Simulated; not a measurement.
# ZrB12, r2SCAN: a self-consistent calculation at fixed positions

Program: an electronic-structure code (development build), plane waves with its own PAW datasets. The cell is strained, with displaced atoms. It was generated, and needn't be a real material.

## Input

Lengths are in Å, energies in eV and positions fractional. Keys for the starting density, mixing and convergence are left out.

```yaml
crystal:
  lattice:
    - [0.129608, 3.859515, 3.858113]
    - [3.788723, 0.16336, 3.824361]
    - [3.76266, 3.799701, 0.189422]
  atoms:
    - { symbol: Zr, position: [0.013862, 0.004808, 0.999463] }
    - { symbol: B, position: [0.841317, 0.461883, 0.476869] }
    - { symbol: B, position: [0.890623, 0.510954, 0.127777] }
    - { symbol: B, position: [0.458594, 0.831354, 0.161563] }
    - { symbol: B, position: [0.500504, 0.85314, 0.503224] }
    - { symbol: B, position: [0.151543, 0.457937, 0.513684] }
    - { symbol: B, position: [0.451346, 0.180963, 0.526304] }
    - { symbol: B, position: [0.520291, 0.134814, 0.863659] }
    - { symbol: B, position: [0.172697, 0.480675, 0.840323] }
    - { symbol: B, position: [0.167241, 0.867527, 0.518062] }
    - { symbol: B, position: [0.473885, 0.494309, 0.862946] }
    - { symbol: B, position: [0.489166, 0.46463, 0.185442] }
    - { symbol: B, position: [0.815038, 0.180252, 0.470433] }
kpoints:
  mp_grid: { grid: [4, 4, 4], shift: [0.0, 0.5, 0.0] }
magnetization:
  spin_polarized: false
scf:
  occupations: { method: fermi_dirac, width: 0.0615 }
  lower_state_search: "off"
hamiltonian:
  pseudopotentials: { kind: paw }
  xc: r2scan
basis:
  ecutwfc: 500
```

## Result

- Free energy: -6071.8577 eV per cell, -467.0660 eV per atom (its zero depends on the PAW datasets)
- Energy extrapolated to zero smearing: -6071.8469 eV per cell
- Valence electrons: 48
- k-points at the start of the run: 32
- Spin: not polarised

Electrons near each atom are the smooth valence density's integral over a sphere (radii in Å: Zr 1.40, B 1.15). The spheres may overlap, only waves up to 11 Å⁻¹ are summed, and the values aren't ionic charges.

| Atom | Electrons |
|---|---|
| Zr 1 | 10.00 |
| B 2 | 3.50 |
| B 3 | 3.57 |
| B 4 | 3.40 |
| B 5 | 3.25 |
| B 6 | 3.48 |
| B 7 | 3.84 |
| B 8 | 3.45 |
| B 9 | 3.68 |
| B 10 | 3.27 |
| B 11 | 3.35 |
| B 12 | 3.50 |
| B 13 | 3.52 |

Long-wave Fourier components of the smooth valence density, as its integral over the cell times exp(-iG·r), in electrons:

| h k l | d, Å | Re | Im |
|---|---|---|---|
| 1 1 1 | 4.498 | 2.65 | -0.14 |
| 1 0 0 | 4.295 | 2.68 | -2.49 |
| 0 1 0 | 4.245 | 2.69 | -2.23 |
| 0 0 1 | 4.205 | 2.98 | -0.10 |
| 1 0 1 | 3.742 | 7.18 | -0.85 |
| 1 1 0 | 3.739 | 5.86 | -0.83 |
| 0 1 1 | 3.708 | 6.02 | 1.37 |
| 2 1 1 | 2.726 | 1.02 | -0.94 |
| 1 2 1 | 2.688 | 1.33 | -1.60 |
| 1 1 2 | 2.668 | 1.14 | -0.69 |
| 1 -1 0 | 2.600 | 1.15 | -0.12 |
| 1 0 -1 | 2.581 | 1.62 | -0.35 |
| 0 1 -1 | 2.571 | 1.64 | 0.33 |
| 2 2 1 | 2.323 | 6.19 | -0.12 |

This state isn't known to be the ground state.
